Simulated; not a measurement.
# ZnWO6Sr2, PBE +U: a self-consistent calculation at fixed positions

Program: an electronic-structure code (development build), plane waves with its own PAW datasets. The cell matches entry 1541623 of the Crystallography Open Database, at 0.965 times its volume per atom.

## Input

Lengths are in Å, energies in eV and positions fractional. Keys for the starting density, mixing and convergence are left out.

```yaml
crystal:
  lattice:
    - [0.0, 3.93098542, 3.93098542]
    - [3.93098542, 0.0, 3.93098542]
    - [3.93098542, 3.93098542, 0.0]
  atoms:
    - { symbol: Zn, position: [0.5, 0.5, 0.5] }
    - { symbol: W, position: [0.0, 0.0, 0.0], spin: 0.12 }
    - { symbol: O, position: [0.725, 0.275, 0.275] }
    - { symbol: O, position: [0.275, 0.725, 0.275] }
    - { symbol: O, position: [0.275, 0.725, 0.725] }
    - { symbol: O, position: [0.725, 0.275, 0.725] }
    - { symbol: O, position: [0.275, 0.275, 0.725] }
    - { symbol: O, position: [0.725, 0.725, 0.275] }
    - { symbol: Sr, position: [0.25, 0.25, 0.25] }
    - { symbol: Sr, position: [0.75, 0.75, 0.75] }
kpoints:
  mp_grid: { grid: [4, 4, 4], shift: [0.0, 0.0, 0.0] }
magnetization:
  spin_polarized: true
scf:
  occupations: { method: methfessel_paxton, width: 0.1889 }
hamiltonian:
  pseudopotentials: { kind: paw }
  xc: pbe
  hubbard:
    projectors: all-electron-ortho-atomic
    sites: [{ species: W, l: d, u: 3.62, j: 0.65 }]
basis:
  ecutwfc: 420
```

## Result

- Free energy: -24194.8626 eV per cell, -2419.4863 eV per atom (its zero depends on the PAW datasets)
- Energy extrapolated to zero smearing: -24194.8589 eV per cell
- Valence electrons: 82
- k-points at the start of the run: 36 (the crystal's symmetry wasn't imposed)
- Spin: collinear
- Total spin moment of the cell: about 0.3 μB

Electrons near each atom are the smooth valence density's integral over a sphere (radii in Å: Zn 1.40, W 1.40, O 0.95, Sr 1.40). The spheres may overlap, only waves up to 11 Å⁻¹ are summed, and the values aren't ionic charges. The spin moments are the program's own, from other spheres that don't overlap.

| Atom | Electrons | Spin moment, μB |
|---|---|---|
| Zn 1 | 14.72 | -0.04 |
| W 2 | 12.12 | 0.30 |
| O 3 | 5.71 | -0.04 |
| O 4 | 5.71 | -0.02 |
| O 5 | 5.71 | -0.04 |
| O 6 | 5.71 | -0.02 |
| O 7 | 5.71 | -0.04 |
| O 8 | 5.71 | -0.04 |
| Sr 9 | 8.05 | 0.00 |
| Sr 10 | 8.05 | 0.00 |

Eigenvalues of the Hubbard occupation matrices (spin up; spin down):

- W 2 5d: 0.37 0.37 0.40 0.42 0.69; 0.27 0.33 0.33 0.40 0.41

Long-wave Fourier components of the smooth valence density, as its integral over the cell times exp(-iG·r), in electrons:

| h k l | d, Å | Re | Im |
|---|---|---|---|
| 0 1 0 | 4.539 | -4.95 | 0.00 |
| 1 0 0 | 4.539 | -4.95 | 0.00 |
| 0 0 1 | 4.539 | -4.95 | 0.00 |
| 1 1 1 | 4.539 | -4.95 | 0.00 |
| 1 1 0 | 3.931 | 17.1 | 0.00 |
| 0 1 1 | 3.931 | 17.1 | 0.00 |
| 1 0 1 | 3.931 | 17.2 | 0.00 |
| 1 2 1 | 2.780 | 15.2 | 0.00 |
| 1 -1 0 | 2.780 | 15.2 | 0.00 |
| 2 1 1 | 2.780 | 15.2 | 0.00 |
| 0 1 -1 | 2.780 | 15.2 | 0.00 |
| 1 0 -1 | 2.780 | 15.2 | 0.00 |
| 1 1 2 | 2.780 | 15.2 | 0.00 |
| 1 2 0 | 2.370 | -0.99 | 0.00 |

This state isn't known to be the ground state.
